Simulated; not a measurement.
# Sr2Co2Sb6Li6, a composed functional: a self-consistent calculation at fixed positions

Program: an electronic-structure code (development build), plane waves with its own PAW datasets. The cell is a known structure type with other elements put in, at an estimated volume. It was generated, and needn't be a real material.

## Input

Lengths are in Å, energies in eV and positions fractional. Keys for the starting density, mixing and convergence are left out.

```yaml
crystal:
  lattice:
    - [6.696702, 0.0, 0.0]
    - [-3.348351, 5.799522, 0.0]
    - [-3.348351, 1.933174, 7.271619]
  atoms:
    - { symbol: Sr, position: [0.33731, 0.66269, 0.01193] }
    - { symbol: Sr, position: [0.66269, 0.33731, 0.98807] }
    - { symbol: Co, position: [0.06643, 0.93357, 0.19929] }
    - { symbol: Co, position: [0.93357, 0.06643, 0.80071] }
    - { symbol: Sb, position: [0.20767, 0.09463, 0.73081] }
    - { symbol: Sb, position: [0.90537, 0.38223, 0.73081] }
    - { symbol: Sb, position: [0.61777, 0.79233, 0.73081] }
    - { symbol: Sb, position: [0.79233, 0.90537, 0.26919] }
    - { symbol: Sb, position: [0.09463, 0.61777, 0.26919] }
    - { symbol: Sb, position: [0.38223, 0.20767, 0.26919] }
    - { symbol: Li, position: [0.2349, 0.523, 0.6079] }
    - { symbol: Li, position: [0.477, 0.104, 0.6079] }
    - { symbol: Li, position: [0.896, 0.7651, 0.6079] }
    - { symbol: Li, position: [0.7651, 0.477, 0.3921] }
    - { symbol: Li, position: [0.523, 0.896, 0.3921] }
    - { symbol: Li, position: [0.104, 0.2349, 0.3921] }
kpoints:
  mp_grid: { grid: [3, 3, 3], shift: [0.0, 0.0, 0.0] }
magnetization:
  spin_polarized: false
scf:
  occupations: { method: fermi_dirac }
  lower_state_search: "off"
hamiltonian:
  pseudopotentials: { kind: paw }
  xc: { exchange: { rpbe: 0.46, slater: 0.54 }, correlation: pbe }
basis:
  ecutwfc: 420
```

## Result

- Free energy: -56564.1062 eV per cell, -3535.2566 eV per atom (its zero depends on the PAW datasets)
- Energy extrapolated to zero smearing: -56563.9593 eV per cell
- Valence electrons: 162
- k-points at the start of the run: 6
- Spin: not polarised

Electrons near each atom are the smooth valence density's integral over a sphere (radii in Å: Sr 1.40, Co 1.39, Sb 1.40, Li 1.40). The spheres may overlap, only waves up to 11 Å⁻¹ are summed, and the values aren't ionic charges.

| Atom | Electrons |
|---|---|
| Sr 1 | 8.24 |
| Sr 2 | 8.24 |
| Co 3 | 18.19 |
| Co 4 | 18.19 |
| Sb 5 | 13.75 |
| Sb 6 | 13.75 |
| Sb 7 | 13.75 |
| Sb 8 | 13.75 |
| Sb 9 | 13.75 |
| Sb 10 | 13.75 |
| Li 11 | 3.44 |
| Li 12 | 3.44 |
| Li 13 | 3.44 |
| Li 14 | 3.44 |
| Li 15 | 3.44 |
| Li 16 | 3.44 |

Long-wave Fourier components of the smooth valence density, as its integral over the cell times exp(-iG·r), in electrons:

| h k l | d, Å | Re | Im |
|---|---|---|---|
| 0 0 1 | 7.272 | 4.63 | 0.00 |
| 0 1 0 | 5.605 | 28.7 | 0.00 |
| 1 0 0 | 5.605 | 28.7 | 0.00 |
| 1 -1 -1 | 5.605 | 28.7 | 0.00 |
| 0 1 1 | 5.121 | 18.1 | 0.00 |
| 1 0 -1 | 5.121 | 18.1 | 0.00 |
| 1 -1 0 | 5.121 | 18.1 | 0.00 |
| 0 1 -1 | 3.973 | -14.9 | 0.00 |
| 1 0 1 | 3.973 | -14.9 | 0.00 |
| 1 -1 -2 | 3.973 | -14.9 | 0.00 |
| 0 0 2 | 3.636 | -68.0 | 0.00 |
| 0 1 2 | 3.486 | -23.7 | 0.00 |
| 1 0 -2 | 3.486 | -23.7 | 0.00 |
| 1 -1 1 | 3.486 | -23.7 | 0.00 |

This state isn't known to be the ground state.
